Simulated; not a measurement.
# Ca2Na2C3O9, PBE: a self-consistent calculation at fixed positions

Program: an electronic-structure code (development build), plane waves with its own PAW datasets. The cell matches entry 9009888 of the Crystallography Open Database, at 0.982 times its volume per atom.

## Input

Lengths are in Å, energies in eV and positions fractional. Keys for the starting density, mixing and convergence are left out.

```yaml
crystal:
  lattice:
    - [-4.917009, 0.0, 0.0]
    - [0.0, -5.482559, 3.532454]
    - [0.0, 5.482559, 3.532454]
  atoms:
    - { symbol: Ca, position: [0.5, 0.7795, 0.2125] }
    - { symbol: Ca, position: [0.5, 0.2125, 0.7795] }
    - { symbol: Na, position: [0.0, 0.9263, 0.9263] }
    - { symbol: Na, position: [0.5, 0.6122, 0.6122] }
    - { symbol: C, position: [0.0, 0.8736, 0.4658] }
    - { symbol: C, position: [0.0, 0.4658, 0.8736] }
    - { symbol: O, position: [0.0, 0.8757, 0.2727] }
    - { symbol: O, position: [0.0, 0.2727, 0.8757] }
    - { symbol: O, position: [0.7739, 0.8696, 0.5608] }
    - { symbol: O, position: [0.2261, 0.5608, 0.8696] }
    - { symbol: O, position: [0.2261, 0.8696, 0.5608] }
    - { symbol: O, position: [0.7739, 0.5608, 0.8696] }
    - { symbol: C, position: [0.5, 0.2253, 0.2253] }
    - { symbol: O, position: [0.5, 0.0415, 0.0415] }
    - { symbol: O, position: [0.5, 0.2098, 0.4124] }
    - { symbol: O, position: [0.5, 0.4124, 0.2098] }
kpoints:
  mp_grid: { grid: [4, 3, 3], shift: [0.0, 0.5, 0.5] }
magnetization:
  spin_polarized: false
scf:
  occupations: { method: fermi_dirac }
  lower_state_search: "off"
hamiltonian:
  pseudopotentials: { kind: paw }
  xc: pbe
basis:
  ecutwfc: 420
```

## Result

- Free energy: -12477.1489 eV per cell, -779.8218 eV per atom (its zero depends on the PAW datasets)
- Energy extrapolated to zero smearing: -12477.1489 eV per cell
- Valence electrons: 104
- k-points at the start of the run: 12
- Spin: not polarised

Electrons near each atom are the smooth valence density's integral over a sphere (radii in Å: Ca 1.40, Na 1.40, C 1.06, O 0.95). The spheres may overlap, only waves up to 11 Å⁻¹ are summed, and the values aren't ionic charges.

| Atom | Electrons |
|---|---|
| Ca 1 | 8.51 |
| Ca 2 | 8.51 |
| Na 3 | 8.33 |
| Na 4 | 8.51 |
| C 5 | 6.15 |
| C 6 | 6.15 |
| O 7 | 6.00 |
| O 8 | 6.00 |
| O 9 | 6.01 |
| O 10 | 6.01 |
| O 11 | 6.01 |
| O 12 | 6.01 |
| C 13 | 6.12 |
| O 14 | 5.98 |
| O 15 | 6.00 |
| O 16 | 6.00 |

Long-wave Fourier components of the smooth valence density, as its integral over the cell times exp(-iG·r), in electrons:

| h k l | d, Å | Re | Im |
|---|---|---|---|
| 0 0 1 | 5.939 | 6.62 | 8.38 |
| 0 1 0 | 5.939 | 6.62 | 8.38 |
| 0 1 -1 | 5.483 | -8.93 | 0.00 |
| 1 0 0 | 4.917 | -14.6 | 0.00 |
| 1 1 0 | 3.787 | 8.88 | 11.3 |
| 1 -1 0 | 3.787 | 8.88 | -11.3 |
| 1 0 1 | 3.787 | 8.88 | 11.3 |
| 1 0 -1 | 3.787 | 8.88 | -11.3 |
| 1 1 -1 | 3.660 | -11.5 | 0.00 |
| 1 -1 1 | 3.660 | -11.5 | 0.00 |
| 0 1 1 | 3.533 | -1.45 | -17.3 |
| 0 1 -2 | 3.246 | -1.59 | 10.4 |
| 0 2 -1 | 3.246 | -1.59 | -10.4 |
| 0 0 2 | 2.970 | -1.63 | 8.64 |

This state isn't known to be the ground state.
